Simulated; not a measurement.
# Ta2P2Li2, BLYP: a self-consistent calculation at fixed positions

Program: an electronic-structure code (development build), plane waves with its own PAW datasets. The cell is a known structure type with other elements put in, at an estimated volume. It was generated, and needn't be a real material.

## Input

Lengths are in Å, energies in eV and positions fractional. Keys for the starting density, mixing and convergence are left out.

```yaml
crystal:
  lattice:
    - [4.258016, 0.0, 0.0]
    - [0.0, 4.258016, 0.0]
    - [0.0, 0.0, 6.137189]
  atoms:
    - { symbol: Ta, position: [0.0, 0.0, 0.0] }
    - { symbol: Ta, position: [0.5, 0.5, 0.0] }
    - { symbol: P, position: [0.0, 0.5, 0.7638] }
    - { symbol: P, position: [0.5, 0.0, 0.2362] }
    - { symbol: Li, position: [0.0, 0.0, 0.5] }
    - { symbol: Li, position: [0.5, 0.5, 0.5] }
kpoints:
  mp_grid: { grid: [4, 4, 3], shift: [0.0, 0.0, 0.0] }
magnetization:
  spin_polarized: false
scf:
  occupations: { method: fermi_dirac, width: 0.0166 }
  lower_state_search: "off"
hamiltonian:
  pseudopotentials: { kind: paw }
  xc: blyp
basis:
  ecutwfc: 420
```

## Result

- Free energy: -21844.4639 eV per cell, -3640.7440 eV per atom (its zero depends on the PAW datasets)
- Energy extrapolated to zero smearing: -21844.4596 eV per cell
- Valence electrons: 42
- k-points at the start of the run: 12
- Spin: not polarised

Electrons near each atom are the smooth valence density's integral over a sphere (radii in Å: Ta 1.40, P 1.39, Li 1.40). The spheres may overlap, only waves up to 11 Å⁻¹ are summed, and the values aren't ionic charges.

| Atom | Electrons |
|---|---|
| Ta 1 | 11.25 |
| Ta 2 | 11.25 |
| P 3 | 4.83 |
| P 4 | 4.83 |
| Li 5 | 2.66 |
| Li 6 | 2.66 |

Long-wave Fourier components of the smooth valence density, as its integral over the cell times exp(-iG·r), in electrons:

| h k l | d, Å | Re | Im |
|---|---|---|---|
| 0 0 1 | 6.137 | 17.3 | 0.00 |
| 0 1 1 | 3.498 | 0.00 | -4.82 |
| 0 1 -1 | 3.498 | 0.00 | 4.82 |
| 1 0 1 | 3.498 | 0.00 | 4.82 |
| 1 0 -1 | 3.498 | 0.00 | -4.82 |
| 0 0 2 | 3.069 | 13.4 | 0.00 |
| 1 1 0 | 3.011 | 13.0 | 0.00 |
| 1 -1 0 | 3.011 | 13.0 | 0.00 |
| 1 1 1 | 2.703 | 7.80 | 0.00 |
| 1 1 -1 | 2.703 | 7.80 | 0.00 |
| 1 -1 1 | 2.703 | 7.80 | 0.00 |
| 1 -1 -1 | 2.703 | 7.80 | 0.00 |
| 0 1 2 | 2.490 | 0.00 | -0.41 |
| 0 1 -2 | 2.490 | 0.00 | 0.41 |

This state isn't known to be the ground state.
